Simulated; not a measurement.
# Ba2Ti2O6, r2SCAN: a self-consistent calculation at fixed positions

Program: an electronic-structure code (development build), plane waves with its own PAW datasets. The cell matches entry 9014492 of the Crystallography Open Database, at 0.973 times its volume per atom.

## Input

Lengths are in Å, energies in eV and positions fractional. Keys for the starting density, mixing and convergence are left out.

```yaml
crystal:
  lattice:
    - [-3.94655622, 0.0, 0.0]
    - [0.0, -2.81143081, 2.82138936]
    - [0.0, 5.62286162, 5.64277871]
  atoms:
    - { symbol: Ba, position: [0.0, 0.0, 0.0] }
    - { symbol: Ba, position: [0.0, 0.0, 0.5] }
    - { symbol: Ti, position: [0.5, 0.517, 0.2585] }
    - { symbol: Ti, position: [0.5, 0.517, 0.7585] }
    - { symbol: O, position: [0.0, 0.489, 0.2445] }
    - { symbol: O, position: [0.0, 0.489, 0.7445] }
    - { symbol: O, position: [0.5, 0.99233, 0.252265] }
    - { symbol: O, position: [0.5, 0.99233, 0.752265] }
    - { symbol: O, position: [0.5, 0.50453, 0.496165] }
    - { symbol: O, position: [0.5, 0.50453, 0.996165] }
kpoints:
  mp_grid: { grid: [5, 5, 3], shift: [0.0, 0.0, 0.0] }
magnetization:
  spin_polarized: true
scf:
  occupations: { method: gaussian, width: 0.1165 }
hamiltonian:
  pseudopotentials: { kind: paw }
  xc: r2scan
basis:
  ecutwfc: 500
```

## Result

- Free energy: -20367.5612 eV per cell, -2036.7561 eV per atom (its zero depends on the PAW datasets)
- Energy extrapolated to zero smearing: -20367.5612 eV per cell
- Valence electrons: 80
- k-points at the start of the run: 24
- Spin: collinear, with every site's spin moment under 0.01 μB

Electrons near each atom are the smooth valence density's integral over a sphere (radii in Å: Ba 1.40, Ti 1.40, O 0.95). The spheres may overlap, only waves up to 11 Å⁻¹ are summed, and the values aren't ionic charges.

| Atom | Electrons |
|---|---|
| Ba 1 | 7.45 |
| Ba 2 | 7.45 |
| Ti 3 | 11.85 |
| Ti 4 | 11.85 |
| O 5 | 5.76 |
| O 6 | 5.76 |
| O 7 | 5.76 |
| O 8 | 5.76 |
| O 9 | 5.76 |
| O 10 | 5.76 |

Long-wave Fourier components of the smooth valence density, as its integral over the cell times exp(-iG·r), in electrons:

| h k l | d, Å | Re | Im |
|---|---|---|---|
| 0 1 0 | 3.983 | -16.9 | 1.94 |
| 0 0 2 | 3.983 | -16.9 | 1.94 |
| 1 0 0 | 3.947 | -17.0 | 0.00 |
| 0 1 2 | 2.821 | 10.5 | -2.10 |
| 0 1 -2 | 2.811 | 10.9 | 0.00 |
| 1 1 0 | 2.803 | 10.8 | -2.75 |
| 1 -1 0 | 2.803 | 10.8 | 2.75 |
| 1 0 2 | 2.803 | 10.8 | -2.75 |
| 1 0 -2 | 2.803 | 10.8 | 2.75 |
| 1 1 2 | 2.295 | 14.3 | 3.73 |
| 1 -1 -2 | 2.295 | 14.3 | -3.73 |
| 1 1 -2 | 2.290 | 14.0 | 0.00 |
| 1 -1 2 | 2.290 | 14.0 | 0.00 |
| 0 2 0 | 1.992 | 29.2 | -0.88 |

This state isn't known to be the ground state.
